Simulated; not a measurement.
# Ag4Na2, r2SCAN: a self-consistent calculation at fixed positions

Program: an electronic-structure code (development build), plane waves with its own PAW datasets. The cell is a known structure type with other elements put in, at an estimated volume, with no exact symmetry. It was generated, and needn't be a real material.

## Input

Lengths are in Å, energies in eV and positions fractional. Keys for the starting density, mixing and convergence are left out.

```yaml
crystal:
  lattice:
    - [0.00994487, 4.08003985, 4.1717296]
    - [4.0473547, 0.01994462, 4.16172884]
    - [4.08486696, 4.10755236, -0.01756764]
  atoms:
    - { symbol: Ag, position: [0.634711, 0.61987, 0.641803] }
    - { symbol: Ag, position: [0.121851, 0.635423, 0.631639] }
    - { symbol: Ag, position: [0.604082, 0.648354, 0.100516] }
    - { symbol: Ag, position: [0.644237, 0.056238, 0.67374] }
    - { symbol: Na, position: [0.983667, 0.030296, 0.954232] }
    - { symbol: Na, position: [0.226762, 0.271262, 0.237358] }
kpoints:
  mp_grid: { grid: [4, 4, 4], shift: [0.5, 0.5, 0.0] }
magnetization:
  spin_polarized: false
scf:
  occupations: { method: cold, width: 0.0127 }
  lower_state_search: "off"
hamiltonian:
  pseudopotentials: { kind: paw }
  xc: r2scan
basis:
  ecutwfc: 500
```

## Result

- Free energy: -33392.4341 eV per cell, -5565.4057 eV per atom (its zero depends on the PAW datasets)
- Energy extrapolated to zero smearing: -33392.4340 eV per cell
- Valence electrons: 94
- k-points at the start of the run: 32
- Spin: not polarised

Electrons near each atom are the smooth valence density's integral over a sphere (radii in Å: Ag 1.40, Na 1.40). The spheres may overlap, only waves up to 11 Å⁻¹ are summed, and the values aren't ionic charges.

| Atom | Electrons |
|---|---|
| Ag 1 | 18.06 |
| Ag 2 | 18.05 |
| Ag 3 | 18.12 |
| Ag 4 | 18.16 |
| Na 5 | 8.25 |
| Na 6 | 8.21 |

Long-wave Fourier components of the smooth valence density, as its integral over the cell times exp(-iG·r), in electrons:

| h k l | d, Å | Re | Im |
|---|---|---|---|
| 0 0 1 | 4.773 | -7.36 | 23.5 |
| 1 1 1 | 4.746 | -13.6 | -15.5 |
| 1 0 0 | 4.730 | -12.8 | 16.3 |
| 0 1 0 | 4.715 | -10.2 | 21.1 |
| 1 1 0 | 4.175 | -4.66 | -1.48 |
| 1 0 1 | 4.084 | -13.0 | 2.12 |
| 0 1 1 | 4.061 | -4.72 | 1.11 |
| 0 1 -1 | 2.922 | 15.9 | -7.67 |
| 1 0 -1 | 2.921 | 12.8 | 1.58 |
| 2 1 1 | 2.917 | 12.4 | 8.60 |
| 1 2 1 | 2.901 | 14.2 | -6.15 |
| 1 1 2 | 2.896 | 12.5 | -1.68 |
| 1 -1 0 | 2.863 | 13.9 | 11.3 |
| 1 1 -1 | 2.515 | 21.7 | -19.7 |

This state isn't known to be the ground state.
